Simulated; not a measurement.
# Yb2Au4, r2SCAN: a self-consistent calculation at fixed positions

Program: an electronic-structure code (development build), plane waves with its own PAW datasets. The cell matches entry 1510478 of the Crystallography Open Database, at 1.022 times its volume per atom.

## Input

Lengths are in Å, energies in eV and positions fractional. Keys for the starting density, mixing and convergence are left out.

```yaml
crystal:
  lattice:
    - [0.0, 3.65638918, 0.0]
    - [1.82819459, -1.82819459, 4.47781765]
    - [-3.65638918, 0.0, 8.95563531]
  atoms:
    - { symbol: Yb, position: [0.0, 0.0, 0.0], spin: 1.0 }
    - { symbol: Yb, position: [0.5, 0.0, 0.5], spin: -1.0 }
    - { symbol: Au, position: [0.1625, 0.325, 0.1625], spin: 0.0 }
    - { symbol: Au, position: [0.6625, 0.325, 0.6625], spin: 0.0 }
    - { symbol: Au, position: [0.3375, 0.675, 0.3375], spin: 0.0 }
    - { symbol: Au, position: [0.8375, 0.675, 0.8375], spin: 0.0 }
kpoints:
  mp_grid: { grid: [6, 5, 3], shift: [0.0, 0.0, 0.0] }
magnetization:
  spin_polarized: true
scf:
  occupations: { method: fermi_dirac }
hamiltonian:
  pseudopotentials: { kind: paw }
  xc: r2scan
basis:
  ecutwfc: 500
```

## Result

- Free energy: -80270.5898 eV per cell, -13378.4316 eV per atom (its zero depends on the PAW datasets)
- Energy extrapolated to zero smearing: -80270.4753 eV per cell
- Valence electrons: 124
- k-points at the start of the run: 46
- Spin: collinear
- Total spin moment of the cell: about 0.0 μB

Electrons near each atom are the smooth valence density's integral over a sphere (radii in Å: Yb 1.40, Au 1.40). The spheres may overlap, only waves up to 11 Å⁻¹ are summed, and the values aren't ionic charges. The spin moments are the program's own, from other spheres that don't overlap.

| Atom | Electrons | Spin moment, μB |
|---|---|---|
| Yb 1 | 22.10 | 0.35 |
| Yb 2 | 22.10 | -0.35 |
| Au 3 | 17.95 | 0.00 |
| Au 4 | 17.95 | 0.00 |
| Au 5 | 17.95 | 0.00 |
| Au 6 | 17.95 | 0.00 |

Long-wave Fourier components of the smooth valence density, as its integral over the cell times exp(-iG·r), in electrons:

| h k l | d, Å | Re | Im |
|---|---|---|---|
| 0 1 2 | 4.478 | 3.84 | 0.00 |
| 0 0 2 | 3.385 | 11.5 | 0.00 |
| 1 0 1 | 3.385 | 11.5 | 0.00 |
| 1 -1 -1 | 3.385 | 11.5 | 0.00 |
| 0 1 0 | 3.385 | 11.5 | 0.00 |
| 1 0 -1 | 2.586 | 70.2 | 0.00 |
| 1 -1 1 | 2.586 | 70.3 | 0.00 |
| 0 1 4 | 2.312 | 62.0 | 0.00 |
| 1 1 3 | 2.312 | 62.0 | 0.00 |
| 1 -2 -3 | 2.312 | 62.0 | 0.00 |
| 0 2 2 | 2.312 | 62.0 | 0.00 |
| 1 0 3 | 2.239 | 6.92 | 0.00 |
| 1 -1 -3 | 2.239 | 6.92 | 0.00 |
| 1 1 1 | 2.239 | 6.92 | 0.00 |

This state isn't known to be the ground state.
